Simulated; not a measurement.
# F6SnCu, LDA: a self-consistent calculation at fixed positions

Program: an electronic-structure code (development build), plane waves with its own PAW datasets. The cell is a crystal's, with a point defect. It was generated, and needn't be a real material.

## Input

Lengths are in Å, energies in eV and positions fractional. Keys for the starting density, mixing and convergence are left out.

```yaml
crystal:
  lattice:
    - [2.572357, 4.462281, -0.007151]
    - [-2.589776, 4.472338, -0.006657]
    - [-2.584413, 1.486969, 4.627324]
  atoms:
    - { symbol: F, position: [0.423187, 0.569417, 0.259773] }
    - { symbol: F, position: [0.990236, 0.196107, 0.241606] }
    - { symbol: F, position: [0.79469, 0.754291, 0.254789] }
    - { symbol: F, position: [0.591793, 0.468072, 0.727168] }
    - { symbol: F, position: [0.963945, 0.852623, 0.729941] }
    - { symbol: F, position: [0.186605, 0.248587, 0.753203] }
    - { symbol: Sn, position: [0.491254, 0.007037, 0.486983] }
    - { symbol: Cu, position: [0.995867, 0.004084, 0.027423] }
kpoints:
  mp_grid: { grid: [4, 5, 4], shift: [0.0, 0.0, 0.0] }
magnetization:
  spin_polarized: false
scf:
  occupations: { method: fermi_dirac }
  lower_state_search: "off"
hamiltonian:
  pseudopotentials: { kind: paw }
  xc: lda
basis:
  ecutwfc: 420
```

## Result

- Free energy: -17193.0622 eV per cell, -2149.1328 eV per atom (its zero depends on the PAW datasets)
- Energy extrapolated to zero smearing: -17192.9498 eV per cell
- Valence electrons: 75
- k-points at the start of the run: 42
- Spin: not polarised

Electrons near each atom are the smooth valence density's integral over a sphere (radii in Å: F 0.96, Sn 1.40, Cu 1.40). The spheres may overlap, only waves up to 11 Å⁻¹ are summed, and the values aren't ionic charges.

| Atom | Electrons |
|---|---|
| F 1 | 6.58 |
| F 2 | 6.60 |
| F 3 | 6.58 |
| F 4 | 6.60 |
| F 5 | 6.56 |
| F 6 | 6.56 |
| Sn 7 | 11.72 |
| Cu 8 | 18.80 |

Long-wave Fourier components of the smooth valence density, as its integral over the cell times exp(-iG·r), in electrons:

| h k l | d, Å | Re | Im |
|---|---|---|---|
| 0 0 1 | 4.629 | 4.03 | -3.70 |
| 0 1 1 | 4.260 | 12.2 | -3.64 |
| 1 1 0 | 4.256 | 11.5 | -2.70 |
| 1 0 0 | 4.246 | 11.9 | 2.38 |
| 0 1 0 | 3.765 | 19.3 | -0.33 |
| 1 0 -1 | 3.757 | 20.8 | 1.25 |
| 1 1 1 | 3.752 | 18.9 | -2.78 |
| 1 1 -1 | 2.745 | 23.5 | 1.30 |
| 0 1 2 | 2.742 | 24.6 | -4.51 |
| 1 0 1 | 2.738 | 25.1 | -0.94 |
| 1 2 1 | 2.584 | 5.43 | -2.37 |
| 1 -1 -1 | 2.581 | 6.78 | 1.40 |
| 2 1 0 | 2.575 | 10.1 | 2.06 |
| 0 1 -1 | 2.362 | 2.68 | 1.00 |

This state isn't known to be the ground state.
